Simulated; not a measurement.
# NaTe6P, r2SCAN: a self-consistent calculation at fixed positions

Program: an electronic-structure code (development build), plane waves with its own PAW datasets. The cell is a known structure type with other elements put in, at an estimated volume. It was generated, and needn't be a real material.

## Input

Lengths are in Å, energies in eV and positions fractional. Keys for the starting density, mixing and convergence are left out.

```yaml
crystal:
  lattice:
    - [0.0, 5.003919, 5.003919]
    - [5.003919, 0.0, 5.003919]
    - [5.003919, 5.003919, 0.0]
  atoms:
    - { symbol: Na, position: [0.5, 0.5, 0.5] }
    - { symbol: Te, position: [0.7971, 0.2029, 0.2029] }
    - { symbol: Te, position: [0.2029, 0.7971, 0.2029] }
    - { symbol: Te, position: [0.2029, 0.7971, 0.7971] }
    - { symbol: Te, position: [0.7971, 0.2029, 0.7971] }
    - { symbol: Te, position: [0.2029, 0.2029, 0.7971] }
    - { symbol: Te, position: [0.7971, 0.7971, 0.2029] }
    - { symbol: P, position: [0.0, 0.0, 0.0] }
kpoints:
  mp_grid: { grid: [3, 3, 3], shift: [0.0, 0.0, 0.0] }
magnetization:
  spin_polarized: false
scf:
  occupations: { method: methfessel_paxton, width: 0.0873 }
  lower_state_search: "off"
hamiltonian:
  pseudopotentials: { kind: paw }
  xc: r2scan
basis:
  ecutwfc: 500
```

## Result

- Free energy: -44196.7798 eV per cell, -5524.5975 eV per atom (its zero depends on the PAW datasets)
- Energy extrapolated to zero smearing: -44196.7798 eV per cell
- Valence electrons: 110
- k-points at the start of the run: 4
- Spin: not polarised

Electrons near each atom are the smooth valence density's integral over a sphere (radii in Å: Na 1.40, Te 1.40, P 1.39). The spheres may overlap, only waves up to 11 Å⁻¹ are summed, and the values aren't ionic charges.

| Atom | Electrons |
|---|---|
| Na 1 | 8.35 |
| Te 2 | 14.66 |
| Te 3 | 14.66 |
| Te 4 | 14.66 |
| Te 5 | 14.66 |
| Te 6 | 14.66 |
| Te 7 | 14.66 |
| P 8 | 8.87 |

Long-wave Fourier components of the smooth valence density, as its integral over the cell times exp(-iG·r), in electrons:

| h k l | d, Å | Re | Im |
|---|---|---|---|
| 0 0 1 | 5.778 | 19.6 | 0.00 |
| 0 1 0 | 5.778 | 19.6 | 0.00 |
| 1 0 0 | 5.778 | 19.6 | 0.00 |
| 1 1 1 | 5.778 | 19.6 | 0.00 |
| 0 1 1 | 5.004 | 41.2 | 0.00 |
| 1 0 1 | 5.004 | 41.2 | 0.00 |
| 1 1 0 | 5.004 | 41.2 | 0.00 |
| 0 1 -1 | 3.538 | -4.54 | 0.00 |
| 1 0 -1 | 3.538 | -4.54 | 0.00 |
| 1 1 2 | 3.538 | -4.54 | 0.00 |
| 1 -1 0 | 3.538 | -4.54 | 0.00 |
| 1 2 1 | 3.538 | -4.54 | 0.00 |
| 2 1 1 | 3.538 | -4.54 | 0.00 |
| 0 1 2 | 3.018 | -8.29 | 0.00 |

This state isn't known to be the ground state.
